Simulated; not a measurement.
# CdCrF6, r2SCAN: a self-consistent calculation at fixed positions

Program: an electronic-structure code (development build), plane waves with its own PAW datasets. The cell is strained, with displaced atoms. It was generated, and needn't be a real material.

## Input

Lengths are in Å, energies in eV and positions fractional. Keys for the starting density, mixing and convergence are left out.

```yaml
crystal:
  lattice:
    - [2.660837, 4.54519, -0.003532]
    - [-2.666333, 4.548363, -0.045675]
    - [0.040299, -3.057116, 4.82293]
  atoms:
    - { symbol: Cd, position: [0.499249, 0.495998, 0.501794] }
    - { symbol: Cr, position: [0.939108, 0.016944, 0.939502] }
    - { symbol: F, position: [0.264525, 0.602546, 0.767266] }
    - { symbol: F, position: [0.941638, 0.203975, 0.785039] }
    - { symbol: F, position: [0.68962, 0.88779, 0.764096] }
    - { symbol: F, position: [0.790048, 0.330245, 0.198914] }
    - { symbol: F, position: [0.067304, 0.814906, 0.224263] }
    - { symbol: F, position: [0.378555, 0.079864, 0.192436] }
kpoints:
  mp_grid: { grid: [4, 4, 4], shift: [0.5, 0.5, 0.0] }
magnetization:
  spin_polarized: false
scf:
  occupations: { method: fermi_dirac }
  lower_state_search: "off"
hamiltonian:
  pseudopotentials: { kind: paw }
  xc: r2scan
basis:
  ecutwfc: 500
```

## Result

- Free energy: -16508.2539 eV per cell, -2063.5317 eV per atom (its zero depends on the PAW datasets)
- Energy extrapolated to zero smearing: -16508.1099 eV per cell
- Valence electrons: 76
- k-points at the start of the run: 32
- Spin: not polarised

Electrons near each atom are the smooth valence density's integral over a sphere (radii in Å: Cd 1.40, Cr 1.40, F 0.96). The spheres may overlap, only waves up to 11 Å⁻¹ are summed, and the values aren't ionic charges.

| Atom | Electrons |
|---|---|
| Cd 1 | 18.47 |
| Cr 2 | 16.79 |
| F 3 | 6.71 |
| F 4 | 6.84 |
| F 5 | 7.01 |
| F 6 | 6.75 |
| F 7 | 6.68 |
| F 8 | 6.69 |

Long-wave Fourier components of the smooth valence density, as its integral over the cell times exp(-iG·r), in electrons:

| h k l | d, Å | Re | Im |
|---|---|---|---|
| 0 0 1 | 4.806 | 2.02 | 4.66 |
| 1 0 0 | 4.388 | -0.18 | 4.71 |
| 0 1 0 | 4.357 | 1.30 | -2.47 |
| 1 1 -1 | 4.350 | -0.19 | -2.68 |
| 0 1 -1 | 3.911 | 30.3 | -3.29 |
| 1 0 -1 | 3.860 | 28.8 | 0.63 |
| 1 1 0 | 3.827 | 30.7 | 4.26 |
| 1 0 1 | 2.847 | 17.8 | 6.30 |
| 1 1 -2 | 2.839 | 17.3 | -6.57 |
| 0 1 1 | 2.811 | 19.1 | -2.32 |
| 1 -1 0 | 2.663 | 11.8 | 6.69 |
| 1 2 -1 | 2.636 | 4.86 | 0.58 |
| 2 1 -1 | 2.633 | 5.26 | 8.37 |
| 0 1 -2 | 2.464 | -8.90 | -5.95 |

This state isn't known to be the ground state.
